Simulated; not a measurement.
# Sb2Te3, PBE: a self-consistent calculation at fixed positions

Program: an electronic-structure code (development build), plane waves with its own PAW datasets. The cell is strained, with displaced atoms. It was generated, and needn't be a real material.

## Input

Lengths are in Å, energies in eV and positions fractional. Keys for the starting density, mixing and convergence are left out.

```yaml
crystal:
  lattice:
    - [2.13598, 3.792149, -0.047779]
    - [-2.16276, 3.807611, 0.10685]
    - [-0.359249, -2.45205, 10.435768]
  atoms:
    - { symbol: Sb, position: [0.368916, 0.417176, 0.227997] }
    - { symbol: Sb, position: [0.549376, 0.582649, 0.821596] }
    - { symbol: Te, position: [0.747987, 0.760322, 0.402152] }
    - { symbol: Te, position: [0.125283, 0.257332, 0.639844] }
    - { symbol: Te, position: [0.980076, 0.046132, 0.998715] }
kpoints:
  mp_grid: { grid: [5, 5, 2], shift: [0.5, 0.5, 0.0] }
magnetization:
  spin_polarized: false
scf:
  occupations: { method: fermi_dirac, width: 0.0375 }
  lower_state_search: "off"
hamiltonian:
  pseudopotentials: { kind: paw }
  xc: pbe
basis:
  ecutwfc: 420
```

## Result

- Free energy: -33908.8980 eV per cell, -6781.7796 eV per atom (its zero depends on the PAW datasets)
- Energy extrapolated to zero smearing: -33908.8978 eV per cell
- Valence electrons: 78
- k-points at the start of the run: 26
- Spin: not polarised

Electrons near each atom are the smooth valence density's integral over a sphere (radii in Å: Sb 1.40, Te 1.40). The spheres may overlap, only waves up to 11 Å⁻¹ are summed, and the values aren't ionic charges.

| Atom | Electrons |
|---|---|
| Sb 1 | 12.85 |
| Sb 2 | 12.90 |
| Te 3 | 13.95 |
| Te 4 | 14.00 |
| Te 5 | 14.06 |

Long-wave Fourier components of the smooth valence density, as the integral over the cell of the density times exp(-iG·r), in electrons:

| h k l | d, Å | Re | Im |
|---|---|---|---|
| 0 0 1 | 10.435 | 1.23 | 1.80 |
| 0 0 2 | 5.217 | -4.20 | 5.81 |
| 1 1 -1 | 3.765 | 5.60 | -3.57 |
| 0 1 0 | 3.751 | -7.05 | -3.18 |
| 1 1 0 | 3.705 | 0.92 | -6.19 |
| 1 0 0 | 3.677 | 1.80 | 0.15 |
| 1 0 -1 | 3.670 | -1.16 | -6.50 |
| 0 1 -1 | 3.587 | 0.06 | -3.58 |
| 0 0 3 | 3.478 | 9.15 | 2.08 |
| 0 1 1 | 3.474 | 9.91 | -3.34 |
| 1 1 -2 | 3.398 | 1.23 | -7.34 |
| 1 0 1 | 3.296 | 2.67 | 1.81 |
| 1 0 -2 | 3.281 | 41.1 | 23.0 |
| 1 1 1 | 3.270 | 46.8 | 4.24 |

This state isn't known to be the ground state.
